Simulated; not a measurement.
# Sr2AgMgO6, r2SCAN: a self-consistent calculation at fixed positions

Program: an electronic-structure code (development build), plane waves with its own PAW datasets. The cell is a known structure type with other elements put in, then strained and with its atoms displaced. It was generated, and needn't be a real material.

## Input

Lengths are in Å, energies in eV and positions fractional. Keys for the starting density, mixing and convergence are left out.

```yaml
crystal:
  lattice:
    - [0.049079, 5.6202, 0.023474]
    - [5.651402, 0.050549, 0.058102]
    - [2.809591, 2.817135, -3.891514]
  atoms:
    - { symbol: Sr, position: [0.252546, 0.747978, 0.506135] }
    - { symbol: Sr, position: [0.746706, 0.253278, 0.490038] }
    - { symbol: Ag, position: [0.000797, 0.998133, 0.007618] }
    - { symbol: Mg, position: [0.491767, 0.493034, 0.007168] }
    - { symbol: O, position: [0.216214, 0.225229, 0.507882] }
    - { symbol: O, position: [0.782122, 0.771145, 0.483966] }
    - { symbol: O, position: [0.211703, 0.263533, 0.014651] }
    - { symbol: O, position: [0.787325, 0.748591, 0.974594] }
    - { symbol: O, position: [0.254734, 0.769652, 0.038798] }
    - { symbol: O, position: [0.734249, 0.224539, 0.976413] }
kpoints:
  mp_grid: { grid: [4, 4, 5], shift: [0.5, 0.0, 0.0] }
magnetization:
  spin_polarized: false
scf:
  occupations: { method: gaussian, width: 0.021 }
  lower_state_search: "off"
hamiltonian:
  pseudopotentials: { kind: paw }
  xc: r2scan
basis:
  ecutwfc: 500
```

## Result

- Free energy: -20053.0854 eV per cell, -2005.3085 eV per atom (its zero depends on the PAW datasets)
- Energy extrapolated to zero smearing: -20053.0847 eV per cell
- Valence electrons: 85
- k-points at the start of the run: 40
- Spin: not polarised

Electrons near each atom are the smooth valence density's integral over a sphere (radii in Å: Sr 1.40, Ag 1.40, Mg 1.40, O 0.95). The spheres may overlap, only waves up to 11 Å⁻¹ are summed, and the values aren't ionic charges.

| Atom | Electrons |
|---|---|
| Sr 1 | 8.03 |
| Sr 2 | 8.02 |
| Ag 3 | 19.19 |
| Mg 4 | 9.80 |
| O 5 | 5.64 |
| O 6 | 5.68 |
| O 7 | 5.67 |
| O 8 | 5.62 |
| O 9 | 5.67 |
| O 10 | 5.65 |

Long-wave Fourier components of the smooth valence density, as its integral over the cell times exp(-iG·r), in electrons:

| h k l | d, Å | Re | Im |
|---|---|---|---|
| 0 1 0 | 4.633 | 9.53 | -0.13 |
| 1 0 0 | 4.590 | 11.0 | -0.53 |
| 1 0 1 | 4.553 | 4.97 | -0.80 |
| 0 1 1 | 4.544 | 7.59 | -0.68 |
| 1 1 1 | 4.020 | 19.2 | 0.16 |
| 1 -1 0 | 3.950 | 20.0 | -0.08 |
| 0 0 1 | 3.932 | 20.2 | -1.60 |
| 1 1 0 | 2.840 | 19.1 | 1.35 |
| 0 2 1 | 2.825 | 19.6 | 0.92 |
| 2 0 1 | 2.810 | 18.9 | -0.34 |
| 1 -1 1 | 2.798 | 18.3 | -0.13 |
| 1 1 2 | 2.782 | 16.9 | -1.97 |
| 1 -1 -1 | 2.775 | 18.0 | 0.48 |
| 1 2 1 | 2.435 | 10.6 | -0.65 |

This state isn't known to be the ground state.
